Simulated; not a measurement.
# CrAsO4, PBE: a self-consistent calculation at fixed positions

Program: an electronic-structure code (development build), plane waves with its own PAW datasets. The cell is a known structure type with other elements put in, then strained and with its atoms displaced. It was generated, and needn't be a real material.

## Input

Lengths are in Å, energies in eV and positions fractional. Keys for the starting density, mixing and convergence are left out.

```yaml
crystal:
  lattice:
    - [-2.4121, 2.393431, 3.239726]
    - [2.390171, -2.399748, 3.228205]
    - [2.401949, 2.389597, -3.244387]
  atoms:
    - { symbol: Cr, position: [0.997724, 0.02245, 0.02698] }
    - { symbol: As, position: [0.251971, 0.747072, 0.502592] }
    - { symbol: O, position: [0.388569, 0.358737, 0.51397] }
    - { symbol: O, position: [0.623653, 0.148061, 0.013596] }
    - { symbol: O, position: [0.852298, 0.906063, 0.507215] }
    - { symbol: O, position: [0.091664, 0.576573, 0.918848] }
kpoints:
  mp_grid: { grid: [5, 5, 5], shift: [0.0, 0.5, 0.5] }
magnetization:
  spin_polarized: false
scf:
  occupations: { method: fermi_dirac }
  lower_state_search: "off"
hamiltonian:
  pseudopotentials: { kind: paw }
  xc: pbe
basis:
  ecutwfc: 420
```

## Result

- Free energy: -10497.6131 eV per cell, -1749.6022 eV per atom (its zero depends on the PAW datasets)
- Energy extrapolated to zero smearing: -10497.5341 eV per cell
- Valence electrons: 53
- k-points at the start of the run: 63
- Spin: not polarised

Electrons near each atom are the smooth valence density's integral over a sphere (radii in Å: Cr 1.40, As 1.40, O 0.95). The spheres may overlap, only waves up to 11 Å⁻¹ are summed, and the values aren't ionic charges.

| Atom | Electrons |
|---|---|
| Cr 1 | 14.08 |
| As 2 | 14.21 |
| O 3 | 5.57 |
| O 4 | 5.58 |
| O 5 | 5.49 |
| O 6 | 5.44 |

Long-wave Fourier components of the smooth valence density, as its integral over the cell times exp(-iG·r), in electrons:

| h k l | d, Å | Re | Im |
|---|---|---|---|
| 1 0 -1 | 3.863 | 9.50 | 11.3 |
| 0 1 -1 | 3.849 | 10.2 | -9.28 |
| 1 0 0 | 3.842 | 10.2 | -9.47 |
| 0 1 0 | 3.838 | 9.71 | 6.94 |
| 1 -1 0 | 3.393 | -1.07 | 2.26 |
| 0 0 1 | 3.378 | -1.38 | 1.00 |
| 1 1 -1 | 3.234 | 0.04 | 0.20 |
| 1 -1 -1 | 2.396 | 2.16 | 2.60 |
| 1 -1 1 | 2.392 | 2.17 | -2.25 |
| 2 0 -1 | 2.345 | 16.8 | -12.7 |
| 1 1 -2 | 2.343 | 16.6 | 15.8 |
| 0 2 -1 | 2.337 | 15.3 | -14.3 |
| 1 1 0 | 2.329 | 14.7 | 12.9 |
| 2 -1 -1 | 2.040 | 9.25 | -5.18 |

This state isn't known to be the ground state.
